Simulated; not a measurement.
# S2Bi4Te4, LDA with spin-orbit coupling: a self-consistent calculation at fixed positions

Program: an electronic-structure code (development build), plane waves with its own PAW datasets. The cell is strained, with displaced atoms. It was generated, and needn't be a real material.

## Input

Lengths are in Å, energies in eV and positions fractional. Keys for the starting density, mixing and convergence are left out.

```yaml
crystal:
  lattice:
    - [0.803805, -6.359156, 3.664086]
    - [0.932767, -2.036419, -3.772295]
    - [9.426787, 4.281402, -0.075336]
  atoms:
    - { symbol: S, position: [0.957648, 0.946482, 0.02642] }
    - { symbol: S, position: [0.482138, 0.474151, 0.992912] }
    - { symbol: Bi, position: [0.387698, 0.00723, 0.199147] }
    - { symbol: Bi, position: [0.91167, 0.516074, 0.158244] }
    - { symbol: Bi, position: [0.095437, 0.481854, 0.808161] }
    - { symbol: Bi, position: [0.604159, 0.979654, 0.813355] }
    - { symbol: Te, position: [0.266867, 0.49915, 0.375897] }
    - { symbol: Te, position: [0.780729, 0.973228, 0.382117] }
    - { symbol: Te, position: [0.174685, 0.008283, 0.609414] }
    - { symbol: Te, position: [0.701173, 0.462968, 0.625618] }
kpoints:
  mp_grid: { grid: [3, 4, 2], shift: [0.0, 0.5, 0.0] }
magnetization:
  noncollinear: true
  spin_orbit: true
scf:
  occupations: { method: fermi_dirac, width: 0.0641 }
hamiltonian:
  pseudopotentials: { kind: paw_fr }
  xc: lda
basis:
  ecutwfc: 420
```

## Result

- Free energy: -77561.9812 eV per cell, -7756.1981 eV per atom (its zero depends on the PAW datasets)
- Energy extrapolated to zero smearing: -77561.9758 eV per cell
- Valence electrons: 136
- k-points at the start of the run: 12
- Spin: spinor wavefunctions, with every site's spin moment under 0.01 μB

Electrons near each atom are the smooth valence density's integral over a sphere (radii in Å: S 1.32, Bi 1.40, Te 1.40). The spheres may overlap, only waves up to 11 Å⁻¹ are summed, and the values aren't ionic charges.

| Atom | Electrons |
|---|---|
| S 1 | 5.28 |
| S 2 | 5.06 |
| Bi 3 | 12.71 |
| Bi 4 | 12.83 |
| Bi 5 | 12.71 |
| Bi 6 | 12.69 |
| Te 7 | 14.03 |
| Te 8 | 13.99 |
| Te 9 | 13.98 |
| Te 10 | 14.01 |

Long-wave Fourier components of the smooth valence density, as its integral over the cell times exp(-iG·r), in electrons:

| h k l | d, Å | Re | Im |
|---|---|---|---|
| 0 0 1 | 9.996 | -10.7 | -0.25 |
| 1 0 0 | 7.128 | 4.76 | 0.56 |
| 1 0 -1 | 6.685 | 4.01 | 2.32 |
| 1 0 1 | 5.198 | -4.59 | 1.86 |
| 0 0 2 | 4.998 | -18.1 | -2.29 |
| 1 0 -2 | 4.710 | 1.20 | 8.88 |
| 0 1 0 | 4.387 | -0.05 | -0.03 |
| 0 1 1 | 4.028 | 0.66 | -0.22 |
| 0 1 -1 | 4.007 | -7.43 | 4.37 |
| 1 -1 0 | 3.739 | -10.2 | 0.96 |
| 1 1 0 | 3.733 | -15.1 | 4.61 |
| 1 -1 -1 | 3.679 | -18.4 | -1.26 |
| 2 0 -1 | 3.673 | -9.87 | 5.76 |
| 1 0 2 | 3.667 | 4.50 | -3.07 |

This state isn't known to be the ground state.
